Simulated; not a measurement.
# Co3YB2, PBE: a self-consistent calculation at fixed positions

Program: an electronic-structure code (development build), plane waves with its own PAW datasets. The cell is strained, with displaced atoms. It was generated, and needn't be a real material.

## Input

Lengths are in Å, energies in eV and positions fractional. Keys for the starting density, mixing and convergence are left out.

```yaml
crystal:
  lattice:
    - [2.494331, 4.374317, -0.013945]
    - [-2.512343, 4.384716, 0.003949]
    - [-0.010751, -0.003468, 3.072414]
  atoms:
    - { symbol: Co, position: [0.493375, 0.50542, 0.522868] }
    - { symbol: Co, position: [0.46558, 0.02803, 0.444689] }
    - { symbol: Co, position: [0.981277, 0.52925, 0.488217] }
    - { symbol: "Y", position: [0.985948, 0.99946, 0.9916] }
    - { symbol: B, position: [0.315712, 0.342165, 0.021344] }
    - { symbol: B, position: [0.705823, 0.66097, 0.027657] }
kpoints:
  mp_grid: { grid: [4, 4, 6], shift: [0.5, 0.0, 0.0] }
magnetization:
  spin_polarized: false
scf:
  occupations: { method: fermi_dirac }
  lower_state_search: "off"
hamiltonian:
  pseudopotentials: { kind: paw }
  xc: pbe
basis:
  ecutwfc: 420
```

## Result

- Free energy: -19541.3551 eV per cell, -3256.8925 eV per atom (its zero depends on the PAW datasets)
- Energy extrapolated to zero smearing: -19541.2943 eV per cell
- Valence electrons: 68
- k-points at the start of the run: 48
- Spin: not polarised

Electrons near each atom are the smooth valence density's integral over a sphere (radii in Å: Co 1.39, Y 1.40, B 1.15). The spheres may overlap, only waves up to 11 Å⁻¹ are summed, and the values aren't ionic charges.

| Atom | Electrons |
|---|---|
| Co 1 | 17.13 |
| Co 2 | 17.32 |
| Co 3 | 17.57 |
| Y 4 | 9.03 |
| B 5 | 3.07 |
| B 6 | 3.08 |

Long-wave Fourier components of the smooth valence density, as its integral over the cell times exp(-iG·r), in electrons:

| h k l | d, Å | Re | Im |
|---|---|---|---|
| 1 1 0 | 4.380 | -9.68 | 1.39 |
| 0 1 0 | 4.354 | -9.36 | 0.65 |
| 1 0 0 | 4.339 | -8.33 | -1.26 |
| 0 0 1 | 3.072 | -29.1 | -3.71 |
| 1 2 0 | 2.527 | -5.63 | -0.72 |
| 1 1 -1 | 2.518 | 13.9 | -6.78 |
| 2 1 0 | 2.518 | -5.86 | 2.14 |
| 0 1 1 | 2.516 | 14.5 | -4.82 |
| 1 0 -1 | 2.516 | 14.6 | 0.17 |
| 1 1 1 | 2.512 | 13.6 | 6.91 |
| 0 1 -1 | 2.505 | 15.5 | 3.67 |
| 1 -1 0 | 2.503 | -4.07 | -6.71 |
| 1 0 1 | 2.499 | 13.2 | 3.48 |
| 2 2 0 | 2.190 | 33.6 | 0.29 |

This state isn't known to be the ground state.
